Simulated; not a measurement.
# Pb4Mn2F2Cl2, r2SCAN: a self-consistent calculation at fixed positions

Program: an electronic-structure code (development build), plane waves with its own PAW datasets. The cell is a known structure type with other elements put in, at an estimated volume. It was generated, and needn't be a real material.

## Input

Lengths are in Å, energies in eV and positions fractional. Keys for the starting density, mixing and convergence are left out.

```yaml
crystal:
  lattice:
    - [-5.902236, 0.0, 0.0]
    - [0.0, -5.902236, 0.0]
    - [0.0, 2.951118, 6.469661]
  atoms:
    - { symbol: Pb, position: [0.7771, 0.89635, 0.2927] }
    - { symbol: Pb, position: [0.2229, 0.39635, 0.2927] }
    - { symbol: Pb, position: [0.7771, 0.60365, 0.7073] }
    - { symbol: Pb, position: [0.2229, 0.10365, 0.7073] }
    - { symbol: Mn, position: [0.0, 0.25, 0.5] }
    - { symbol: Mn, position: [0.0, 0.75, 0.5] }
    - { symbol: F, position: [0.5, 0.25, 0.5] }
    - { symbol: F, position: [0.5, 0.75, 0.5] }
    - { symbol: Cl, position: [0.7742, 0.25, 0.0] }
    - { symbol: Cl, position: [0.2258, 0.75, 0.0] }
kpoints:
  mp_grid: { grid: [3, 4, 3], shift: [0.5, 0.0, 0.0] }
magnetization:
  spin_polarized: false
scf:
  occupations: { method: gaussian, width: 0.0744 }
  lower_state_search: "off"
hamiltonian:
  pseudopotentials: { kind: paw }
  xc: r2scan
basis:
  ecutwfc: 500
```

## Result

- Free energy: -59270.3181 eV per cell, -5927.0318 eV per atom (its zero depends on the PAW datasets)
- Energy extrapolated to zero smearing: -59270.2926 eV per cell
- Valence electrons: 114
- k-points at the start of the run: 14
- Spin: not polarised

Electrons near each atom are the smooth valence density's integral over a sphere (radii in Å: Pb 1.40, Mn 1.40, F 0.96, Cl 1.28). The spheres may overlap, only waves up to 11 Å⁻¹ are summed, and the values aren't ionic charges.

| Atom | Electrons |
|---|---|
| Pb 1 | 12.11 |
| Pb 2 | 12.11 |
| Pb 3 | 12.11 |
| Pb 4 | 12.11 |
| Mn 5 | 15.04 |
| Mn 6 | 15.04 |
| F 7 | 6.67 |
| F 8 | 6.67 |
| Cl 9 | 6.14 |
| Cl 10 | 6.14 |

Long-wave Fourier components of the smooth valence density, as its integral over the cell times exp(-iG·r), in electrons:

| h k l | d, Å | Re | Im |
|---|---|---|---|
| 0 0 1 | 6.470 | -41.2 | 0.00 |
| 1 0 0 | 5.902 | 23.4 | 0.00 |
| 1 0 1 | 4.360 | -12.8 | 0.00 |
| 1 0 -1 | 4.360 | -12.8 | 0.00 |
| 1 1 0 | 3.972 | -13.0 | 0.00 |
| 1 1 -1 | 3.972 | -13.0 | 0.00 |
| 1 -1 0 | 3.972 | 13.0 | 0.00 |
| 1 -1 1 | 3.972 | 13.0 | 0.00 |
| 0 0 2 | 3.235 | 13.7 | 0.00 |
| 1 1 1 | 2.999 | 34.2 | 0.00 |
| 1 1 -2 | 2.999 | 34.2 | 0.00 |
| 1 -1 2 | 2.999 | -34.2 | 0.00 |
| 1 -1 -1 | 2.999 | -34.2 | 0.00 |
| 0 2 -1 | 2.951 | -4.72 | 0.00 |

This state isn't known to be the ground state.
